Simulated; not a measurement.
# Sn2Lu2Ag2, a composed functional: a self-consistent calculation at fixed positions

Program: an electronic-structure code (development build), plane waves with its own PAW datasets. The cell matches entry 7209347 of the Crystallography Open Database, at 0.996 times its volume per atom.

## Input

Lengths are in Å, energies in eV and positions fractional. Keys for the starting density, mixing and convergence are left out.

```yaml
crystal:
  lattice:
    - [4.628363, 0.0, 0.0]
    - [-2.314182, 4.008283, 0.0]
    - [0.0, 0.0, 7.221645]
  atoms:
    - { symbol: Sn, position: [0.3333, 0.6667, 0.279] }
    - { symbol: Sn, position: [0.6666, 0.3333, 0.779] }
    - { symbol: Lu, position: [0.0, 0.0, 0.0] }
    - { symbol: Lu, position: [0.0, 0.0, 0.5] }
    - { symbol: Ag, position: [0.3333, 0.6667, 0.685] }
    - { symbol: Ag, position: [0.6666, 0.3333, 0.185] }
kpoints:
  mp_grid: { grid: [5, 5, 3], shift: [0.0, 0.0, 0.0] }
magnetization:
  spin_polarized: false
scf:
  occupations: { method: cold, width: 0.0281 }
  lower_state_search: "off"
hamiltonian:
  pseudopotentials: { kind: paw }
  xc: { exchange: pbe, correlation: lda }
basis:
  ecutwfc: 420
```

## Result

- Free energy: -57082.4064 eV per cell, -9513.7344 eV per atom (its zero depends on the PAW datasets)
- Energy extrapolated to zero smearing: -57082.4064 eV per cell
- Valence electrons: 116
- k-points at the start of the run: 24
- Spin: not polarised

Electrons near each atom are the smooth valence density's integral over a sphere (radii in Å: Sn 1.40, Lu 1.40, Ag 1.40). The spheres may overlap, only waves up to 11 Å⁻¹ are summed, and the values aren't ionic charges.

| Atom | Electrons |
|---|---|
| Sn 1 | 12.49 |
| Sn 2 | 12.49 |
| Lu 3 | 22.86 |
| Lu 4 | 22.86 |
| Ag 5 | 18.28 |
| Ag 6 | 18.28 |

Long-wave Fourier components of the smooth valence density, as its integral over the cell times exp(-iG·r), in electrons:

| h k l | d, Å | Re | Im |
|---|---|---|---|
| 0 1 0 | 4.008 | 14.4 | 0.00 |
| 1 0 0 | 4.008 | 14.4 | -0.01 |
| 1 -1 0 | 4.008 | 14.4 | -0.01 |
| 0 0 2 | 3.611 | 0.54 | -14.0 |
| 0 1 1 | 3.505 | -6.41 | -12.6 |
| 0 1 -1 | 3.505 | 6.41 | -12.6 |
| 1 0 1 | 3.505 | 6.41 | 12.6 |
| 1 0 -1 | 3.505 | -6.42 | 12.6 |
| 1 -1 1 | 3.505 | -6.41 | -12.6 |
| 1 -1 -1 | 3.505 | 6.42 | -12.6 |
| 0 1 2 | 2.683 | 46.7 | 5.77 |
| 0 1 -2 | 2.683 | 46.7 | -5.77 |
| 1 0 2 | 2.683 | 46.8 | 5.78 |
| 1 0 -2 | 2.683 | 46.8 | -5.77 |

This state isn't known to be the ground state.
